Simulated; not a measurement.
# N4Ni4Ca2, PBE: a self-consistent calculation at fixed positions

Program: an electronic-structure code (development build), plane waves with its own PAW datasets. The cell is a known structure type with other elements put in, then strained and with its atoms displaced. It was generated, and needn't be a real material.

## Input

Lengths are in Å, energies in eV and positions fractional. Keys for the starting density, mixing and convergence are left out.

```yaml
crystal:
  lattice:
    - [-3.068853, 2.859043, 3.646383]
    - [3.086719, -2.817825, 3.627505]
    - [2.916629, 2.665601, -3.613062]
  atoms:
    - { symbol: "N", position: [0.355052, 0.819059, 0.167724] }
    - { symbol: "N", position: [0.849171, 0.670304, 0.504029] }
    - { symbol: "N", position: [0.678, 0.169686, 0.82205] }
    - { symbol: "N", position: [0.159329, 0.326704, 0.488013] }
    - { symbol: Ni, position: [0.897317, 0.392981, 0.27747] }
    - { symbol: Ni, position: [0.38519, 0.115729, 0.497661] }
    - { symbol: Ni, position: [0.105339, 0.625341, 0.749337] }
    - { symbol: Ni, position: [0.608515, 0.892014, 0.504047] }
    - { symbol: Ca, position: [0.237791, 0.228341, 0.977911] }
    - { symbol: Ca, position: [0.734377, 0.731769, 0.992093] }
kpoints:
  mp_grid: { grid: [4, 4, 5], shift: [0.5, 0.5, 0.5] }
magnetization:
  spin_polarized: false
scf:
  occupations: { method: fermi_dirac }
  lower_state_search: "off"
hamiltonian:
  pseudopotentials: { kind: paw }
  xc: pbe
basis:
  ecutwfc: 420
```

## Result

- Free energy: -28522.0982 eV per cell, -2852.2098 eV per atom (its zero depends on the PAW datasets)
- Energy extrapolated to zero smearing: -28521.9812 eV per cell
- Valence electrons: 112
- k-points at the start of the run: 40
- Spin: not polarised

Electrons near each atom are the smooth valence density's integral over a sphere (radii in Å: N 1.02, Ni 1.38, Ca 1.40). The spheres may overlap, only waves up to 11 Å⁻¹ are summed, and the values aren't ionic charges.

| Atom | Electrons |
|---|---|
| N 1 | 5.75 |
| N 2 | 5.47 |
| N 3 | 5.59 |
| N 4 | 5.33 |
| Ni 5 | 20.44 |
| Ni 6 | 20.19 |
| Ni 7 | 20.50 |
| Ni 8 | 20.86 |
| Ca 9 | 8.51 |
| Ca 10 | 8.51 |

Long-wave Fourier components of the smooth valence density, as its integral over the cell times exp(-iG·r), in electrons:

| h k l | d, Å | Re | Im |
|---|---|---|---|
| 0 1 0 | 4.639 | 0.55 | 0.86 |
| 1 0 -1 | 4.615 | 2.24 | -1.32 |
| 1 0 0 | 4.422 | 1.13 | -0.37 |
| 0 1 -1 | 4.372 | -1.63 | 0.96 |
| 1 -1 0 | 4.172 | -25.9 | -1.27 |
| 0 0 1 | 3.958 | -23.7 | 1.61 |
| 1 1 -1 | 3.637 | 60.9 | -2.10 |
| 1 -1 -1 | 2.998 | 9.28 | -0.34 |
| 1 -1 1 | 2.759 | 13.4 | 0.92 |
| 2 0 -1 | 2.749 | -44.1 | -1.55 |
| 0 2 -1 | 2.734 | -42.8 | -0.91 |
| 1 1 0 | 2.694 | -43.3 | -1.84 |
| 1 1 -2 | 2.662 | -38.8 | -0.33 |
| 2 -1 -1 | 2.528 | 18.4 | 3.97 |

This state isn't known to be the ground state.
